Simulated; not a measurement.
# Sn2Zr2F12, a composed functional: a self-consistent calculation at fixed positions

Program: an electronic-structure code (development build), plane waves with its own PAW datasets. The cell is strained, with displaced atoms. It was generated, and needn't be a real material.

## Input

Lengths are in Å, energies in eV and positions fractional. Keys for the starting density, mixing and convergence are left out.

```yaml
crystal:
  lattice:
    - [6.451863, -0.003647, -0.00067]
    - [-0.002896, 5.12986, 0.004212]
    - [-2.802048, 0.006699, 6.222669]
  atoms:
    - { symbol: Sn, position: [0.765214, 0.040673, 0.260414] }
    - { symbol: Sn, position: [0.25319, 0.986939, 0.76369] }
    - { symbol: Zr, position: [0.7344, 0.493869, 0.742934] }
    - { symbol: Zr, position: [0.249393, 0.529017, 0.252284] }
    - { symbol: F, position: [0.684837, 0.220156, 0.926608] }
    - { symbol: F, position: [0.79084, 0.197884, 0.576288] }
    - { symbol: F, position: [0.332093, 0.777324, 0.096341] }
    - { symbol: F, position: [0.185384, 0.782035, 0.427986] }
    - { symbol: F, position: [0.920052, 0.693266, 0.044662] }
    - { symbol: F, position: [0.590494, 0.66092, 0.47577] }
    - { symbol: F, position: [0.053687, 0.308447, 0.942416] }
    - { symbol: F, position: [0.412238, 0.300947, 0.51602] }
    - { symbol: F, position: [0.503407, 0.69934, 0.855046] }
    - { symbol: F, position: [0.98661, 0.681105, 0.694543] }
    - { symbol: F, position: [0.510796, 0.315792, 0.216577] }
    - { symbol: F, position: [0.006926, 0.328942, 0.311917] }
kpoints:
  mp_grid: { grid: [3, 4, 3], shift: [0.5, 0.0, 0.0] }
magnetization:
  spin_polarized: false
scf:
  occupations: { method: fermi_dirac, width: 0.015 }
  lower_state_search: "off"
hamiltonian:
  pseudopotentials: { kind: paw }
  xc: { exchange: rpbe, correlation: lyp }
basis:
  ecutwfc: 420
```

## Result

- Free energy: -30189.1867 eV per cell, -1886.8242 eV per atom (its zero depends on the PAW datasets)
- Energy extrapolated to zero smearing: -30189.1867 eV per cell
- Valence electrons: 136
- k-points at the start of the run: 19
- Spin: not polarised

Electrons near each atom are the smooth valence density's integral over a sphere (radii in Å: Sn 1.40, Zr 1.40, F 0.96). The spheres may overlap, only waves up to 11 Å⁻¹ are summed, and the values aren't ionic charges.

| Atom | Electrons |
|---|---|
| Sn 1 | 12.18 |
| Sn 2 | 12.04 |
| Zr 3 | 10.58 |
| Zr 4 | 10.68 |
| F 5 | 6.79 |
| F 6 | 6.79 |
| F 7 | 6.82 |
| F 8 | 6.80 |
| F 9 | 6.78 |
| F 10 | 6.86 |
| F 11 | 6.76 |
| F 12 | 6.80 |
| F 13 | 6.76 |
| F 14 | 6.78 |
| F 15 | 6.79 |
| F 16 | 6.80 |

Long-wave Fourier components of the smooth valence density, as its integral over the cell times exp(-iG·r), in electrons:

| h k l | d, Å | Re | Im |
|---|---|---|---|
| 0 0 1 | 6.222 | -0.66 | -1.69 |
| 1 0 0 | 5.883 | -0.72 | 2.56 |
| 1 0 -1 | 5.565 | 8.32 | -0.73 |
| 0 1 0 | 5.130 | -10.6 | -0.69 |
| 0 1 1 | 3.961 | -4.30 | 4.64 |
| 0 1 -1 | 3.955 | 6.23 | 1.22 |
| 1 -1 0 | 3.867 | -14.8 | -1.06 |
| 1 1 0 | 3.866 | 16.2 | -0.44 |
| 1 -1 -1 | 3.775 | -35.8 | 0.70 |
| 1 1 -1 | 3.769 | -35.8 | -0.74 |
| 1 0 1 | 3.600 | -0.76 | 0.36 |
| 1 0 -2 | 3.384 | -5.83 | 2.65 |
| 2 0 -1 | 3.219 | 1.66 | 3.36 |
| 0 0 2 | 3.111 | -11.5 | 5.95 |

This state isn't known to be the ground state.
